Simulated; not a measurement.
# Mg2In, a composed functional: a self-consistent calculation at fixed positions

Program: an electronic-structure code (development build), plane waves with its own PAW datasets. The cell is a crystal's, with a point defect. It was generated, and needn't be a real material.

## Input

Lengths are in Å, energies in eV and positions fractional. Keys for the starting density, mixing and convergence are left out.

```yaml
crystal:
  lattice:
    - [4.548662, 0.002148, -0.011264]
    - [0.002148, 4.575758, 0.010558]
    - [-0.010802, 0.010125, 4.338744]
  atoms:
    - { symbol: Mg, position: [0.028876, 0.510799, 0.539483] }
    - { symbol: Mg, position: [0.517055, 0.04227, 0.475315] }
    - { symbol: In, position: [0.565496, 0.466824, 0.973093] }
kpoints:
  mp_grid: { grid: [4, 4, 4], shift: [0.5, 0.0, 0.0] }
magnetization:
  spin_polarized: false
scf:
  occupations: { method: gaussian, width: 0.0109 }
  lower_state_search: "off"
hamiltonian:
  pseudopotentials: { kind: paw }
  xc: { exchange: { pbe: 0.79, b88: 0.21 }, correlation: lda }
basis:
  ecutwfc: 420
```

## Result

- Free energy: -9530.5798 eV per cell, -3176.8599 eV per atom (its zero depends on the PAW datasets)
- Energy extrapolated to zero smearing: -9530.5795 eV per cell
- Valence electrons: 33
- k-points at the start of the run: 32
- Spin: not polarised

Electrons near each atom are the smooth valence density's integral over a sphere (radii in Å: Mg 1.40, In 1.40). The spheres may overlap, only waves up to 11 Å⁻¹ are summed, and the values aren't ionic charges.

| Atom | Electrons |
|---|---|
| Mg 1 | 8.83 |
| Mg 2 | 8.82 |
| In 3 | 11.48 |

Long-wave Fourier components of the smooth valence density, as the integral over the cell of the density times exp(-iG·r), in electrons:

| h k l | d, Å | Re | Im |
|---|---|---|---|
| 0 1 0 | 4.576 | -10.1 | -3.73 |
| 1 0 0 | 4.549 | -9.26 | 3.40 |
| 0 0 1 | 4.339 | -6.30 | 2.43 |
| 1 1 0 | 3.227 | -5.93 | 2.83 |
| 1 -1 0 | 3.224 | -7.85 | -5.04 |
| 0 1 1 | 3.156 | -7.58 | -4.34 |
| 1 0 -1 | 3.147 | -6.74 | 1.95 |
| 0 1 -1 | 3.141 | -7.27 | 3.95 |
| 1 0 1 | 3.132 | -6.89 | 5.22 |
| 1 -1 -1 | 2.596 | 17.8 | -3.72 |
| 1 1 -1 | 2.590 | 18.4 | -5.69 |
| 1 1 1 | 2.589 | 18.8 | -4.81 |
| 1 -1 1 | 2.580 | 18.3 | -3.15 |
| 0 2 0 | 2.288 | 16.7 | -1.67 |

This state isn't known to be the ground state.
